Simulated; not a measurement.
# O4Na2Mn2, r2SCAN +U: a self-consistent calculation at fixed positions

Program: an electronic-structure code (development build), plane waves with its own PAW datasets. The cell matches entry 1527918 of the Crystallography Open Database, at 0.970 times its volume per atom.

## Input

Lengths are in Å, energies in eV and positions fractional. Keys for the starting density, mixing and convergence are left out.

```yaml
crystal:
  lattice:
    - [5.57232704, 0.0, 0.0]
    - [5.00841348, -1.41535127, -5.2607914]
    - [5.00841348, 1.41535127, -5.2607914]
  atoms:
    - { symbol: O, position: [0.1755, 0.1025, 0.1025] }
    - { symbol: O, position: [0.6755, 0.6025, 0.6025] }
    - { symbol: O, position: [0.3245, 0.3975, 0.3975] }
    - { symbol: O, position: [0.8245, 0.8975, 0.8975] }
    - { symbol: Na, position: [0.25, 0.25, 0.25] }
    - { symbol: Na, position: [0.75, 0.75, 0.75] }
    - { symbol: Mn, position: [0.0, 0.0, 0.0], spin: 4.5 }
    - { symbol: Mn, position: [0.5, 0.5, 0.5], spin: -4.5 }
kpoints:
  mp_grid: { grid: [5, 7, 7], shift: [0.0, 0.0, 0.0] }
magnetization:
  spin_polarized: true
scf:
  occupations: { method: cold, width: 0.0212 }
hamiltonian:
  pseudopotentials: { kind: paw }
  xc: r2scan
  hubbard:
    projectors: all-electron-ortho-atomic
    sites: [{ species: Mn, l: d, u_eff: 4.54 }]
basis:
  ecutwfc: 500
```

## Result

- Free energy: -13061.9133 eV per cell, -1632.7392 eV per atom (its zero depends on the PAW datasets)
- Energy extrapolated to zero smearing: -13061.9133 eV per cell
- Valence electrons: 72
- k-points at the start of the run: 72
- Spin: collinear
- Total spin moment of the cell: about 0.0 μB

Electrons near each atom are the smooth valence density's integral over a sphere (radii in Å: O 0.95, Na 1.40, Mn 1.40). The spheres may overlap, only waves up to 11 Å⁻¹ are summed, and the values aren't ionic charges. The spin moments are the program's own, from other spheres that don't overlap.

| Atom | Electrons | Spin moment, μB |
|---|---|---|
| O 1 | 5.78 | 0.10 |
| O 2 | 5.78 | -0.10 |
| O 3 | 5.78 | -0.10 |
| O 4 | 5.78 | 0.10 |
| Na 5 | 8.60 | 0.00 |
| Na 6 | 8.60 | 0.00 |
| Mn 7 | 14.96 | 3.46 |
| Mn 8 | 14.96 | -3.46 |

Long-wave Fourier components of the smooth valence density, as its integral over the cell times exp(-iG·r), in electrons:

| h k l | d, Å | Re | Im |
|---|---|---|---|
| 0 1 1 | 5.261 | 16.1 | 0.00 |
| 2 2 2 | 2.770 | 7.71 | 0.00 |
| 0 2 2 | 2.630 | 17.4 | 0.00 |
| 2 1 1 | 2.567 | 15.7 | 0.00 |
| 1 0 1 | 2.479 | 3.04 | 0.00 |
| 1 1 0 | 2.479 | 3.04 | 0.00 |
| 1 1 2 | 2.425 | 14.5 | 0.00 |
| 1 2 1 | 2.425 | 14.5 | 0.00 |
| 2 3 3 | 2.350 | 43.6 | 0.00 |
| 1 0 -1 | 2.096 | 38.5 | 0.00 |
| 1 -1 0 | 2.096 | 38.5 | 0.00 |
| 2 0 0 | 2.018 | -2.84 | 0.00 |
| 1 2 3 | 2.001 | -0.27 | 0.00 |
| 1 3 2 | 2.001 | -0.27 | 0.00 |

This state isn't known to be the ground state.
